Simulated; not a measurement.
# GaCrF4, a composed functional: a self-consistent calculation at fixed positions

Program: an electronic-structure code (development build), plane waves with its own PAW datasets. The cell is a known structure type with other elements put in, at an estimated volume. It was generated, and needn't be a real material.

## Input

Lengths are in Å, energies in eV and positions fractional. Keys for the starting density, mixing and convergence are left out.

```yaml
crystal:
  lattice:
    - [3.42525543, 0.0, 0.0]
    - [0.0, 3.42525543, 0.0]
    - [0.0, 0.0, 6.02703362]
  atoms:
    - { symbol: Ga, position: [0.5, 0.5, 0.5] }
    - { symbol: Cr, position: [0.0, 0.0, 0.0], spin: 3.0 }
    - { symbol: F, position: [0.5, 0.0, 0.0] }
    - { symbol: F, position: [0.0, 0.5, 0.0] }
    - { symbol: F, position: [0.0, 0.0, 0.2728] }
    - { symbol: F, position: [0.0, 0.0, 0.7272] }
kpoints:
  mp_grid: { grid: [5, 5, 3], shift: [0, 0, 0] }
magnetization:
  spin_polarized: true
scf:
  occupations: { method: fermi_dirac, width: 0.1458 }
hamiltonian:
  pseudopotentials: { kind: paw }
  xc:
    exchange: hjs_pbesol
    correlation: pbesol
    exx: { coeff: 0.326, omega: 0.245 }
basis:
  ecutwfc: 420
```

## Result

- Free energy: -10330.8596 eV per cell, -1721.8099 eV per atom (its zero depends on the PAW datasets)
- Energy extrapolated to zero smearing: -10330.8596 eV per cell
- Valence electrons: 55
- k-points at the start of the run: 12
- Spin: collinear
- Total spin moment of the cell: about 3.0 μB

Electrons near each atom are the smooth valence density's integral over a sphere (radii in Å: Ga 1.40, Cr 1.40, F 0.96). The spheres may overlap, only waves up to 11 Å⁻¹ are summed, and the values aren't ionic charges. The spin moments are the program's own, from other spheres that don't overlap.

| Atom | Electrons | Spin moment, μB |
|---|---|---|
| Ga 1 | 11.35 | 0.01 |
| Cr 2 | 18.23 | 2.08 |
| F 3 | 7.00 | 0.05 |
| F 4 | 7.00 | 0.05 |
| F 5 | 6.90 | 0.04 |
| F 6 | 6.90 | 0.04 |

Long-wave Fourier components of the smooth valence density, as its integral over the cell times exp(-iG·r), in electrons:

| h k l | d, Å | Re | Im |
|---|---|---|---|
| 0 0 1 | 6.027 | 12.2 | 0.00 |
| 0 1 0 | 3.425 | 12.2 | 0.00 |
| 1 0 0 | 3.425 | 12.2 | 0.00 |
| 0 0 2 | 3.014 | 18.8 | 0.00 |
| 0 1 1 | 2.978 | 16.6 | 0.00 |
| 0 1 -1 | 2.978 | 16.6 | 0.00 |
| 1 0 1 | 2.978 | 16.6 | 0.00 |
| 1 0 -1 | 2.978 | 16.6 | 0.00 |
| 1 1 0 | 2.422 | 16.0 | 0.00 |
| 1 -1 0 | 2.422 | 16.0 | 0.00 |
| 0 1 2 | 2.263 | -8.92 | 0.00 |
| 0 1 -2 | 2.263 | -8.92 | 0.00 |
| 1 0 2 | 2.263 | -8.92 | 0.00 |
| 1 0 -2 | 2.263 | -8.92 | 0.00 |

This state isn't known to be the ground state.
